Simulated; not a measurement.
# BiKO6Cd6, PBE: a self-consistent calculation at fixed positions

Program: an electronic-structure code (development build), plane waves with its own PAW datasets. The cell is a known structure type with other elements put in, then strained and with its atoms displaced. It was generated, and needn't be a real material.

## Input

Lengths are in Å, energies in eV and positions fractional. Keys for the starting density, mixing and convergence are left out.

```yaml
crystal:
  lattice:
    - [4.709849, 2.719506, 2.717651]
    - [-4.710378, 2.717722, 2.720348]
    - [-0.001809, -5.435997, 2.717769]
  atoms:
    - { symbol: Bi, position: [0.999188, 0.011114, 0.018824] }
    - { symbol: K, position: [0.492952, 0.469784, 0.475897] }
    - { symbol: O, position: [0.285027, 0.904782, 0.294085] }
    - { symbol: O, position: [0.264847, 0.235874, 0.8896] }
    - { symbol: O, position: [0.944911, 0.280038, 0.280269] }
    - { symbol: O, position: [0.740884, 0.107123, 0.71773] }
    - { symbol: O, position: [0.072617, 0.677775, 0.717384] }
    - { symbol: O, position: [0.72089, 0.697542, 0.09293] }
    - { symbol: Cd, position: [0.64403, 0.329098, 0.998673] }
    - { symbol: Cd, position: [0.961627, 0.641249, 0.329811] }
    - { symbol: Cd, position: [0.348351, 0.015917, 0.668355] }
    - { symbol: Cd, position: [0.344545, 0.692429, 0.012996] }
    - { symbol: Cd, position: [0.007875, 0.321284, 0.654161] }
    - { symbol: Cd, position: [0.661867, 0.012003, 0.327379] }
kpoints:
  mp_grid: { grid: [3, 3, 3], shift: [0.0, 0.0, 0.0] }
magnetization:
  spin_polarized: false
scf:
  occupations: { method: cold, width: 0.2746 }
  lower_state_search: "off"
hamiltonian:
  pseudopotentials: { kind: paw }
  xc: pbe
basis:
  ecutwfc: 420
```

## Result

- Free energy: -66854.4279 eV per cell, -4775.3163 eV per atom (its zero depends on the PAW datasets)
- Energy extrapolated to zero smearing: -66854.4188 eV per cell
- Valence electrons: 180
- k-points at the start of the run: 14
- Spin: not polarised

Electrons near each atom are the smooth valence density's integral over a sphere (radii in Å: Bi 1.40, K 1.40, O 0.95, Cd 1.40). The spheres may overlap, only waves up to 11 Å⁻¹ are summed, and the values aren't ionic charges.

| Atom | Electrons |
|---|---|
| Bi 1 | 12.81 |
| K 2 | 7.89 |
| O 3 | 5.67 |
| O 4 | 5.76 |
| O 5 | 5.71 |
| O 6 | 5.69 |
| O 7 | 5.63 |
| O 8 | 5.72 |
| Cd 9 | 19.10 |
| Cd 10 | 19.15 |
| Cd 11 | 19.20 |
| Cd 12 | 19.04 |
| Cd 13 | 19.28 |
| Cd 14 | 19.04 |

Long-wave Fourier components of the smooth valence density, as its integral over the cell times exp(-iG·r), in electrons:

| h k l | d, Å | Re | Im |
|---|---|---|---|
| 0 1 0 | 5.769 | 10.9 | -7.58 |
| 1 0 0 | 5.767 | 6.52 | 2.48 |
| 0 0 1 | 5.766 | 8.84 | -4.39 |
| 1 -1 0 | 4.710 | -34.2 | -2.67 |
| 1 0 -1 | 4.709 | -40.6 | -1.02 |
| 0 1 -1 | 4.708 | -33.2 | 2.16 |
| 1 -1 -1 | 3.649 | 13.7 | -2.11 |
| 0 1 1 | 3.648 | 19.1 | 7.26 |
| 1 1 0 | 3.648 | 4.66 | -5.11 |
| 1 1 -1 | 3.647 | 21.5 | -0.61 |
| 1 -1 1 | 3.647 | 14.3 | -1.77 |
| 1 0 1 | 3.646 | 12.0 | -0.61 |
| 1 -2 0 | 2.885 | -13.2 | 8.83 |
| 0 2 0 | 2.885 | -2.02 | -9.59 |

This state isn't known to be the ground state.
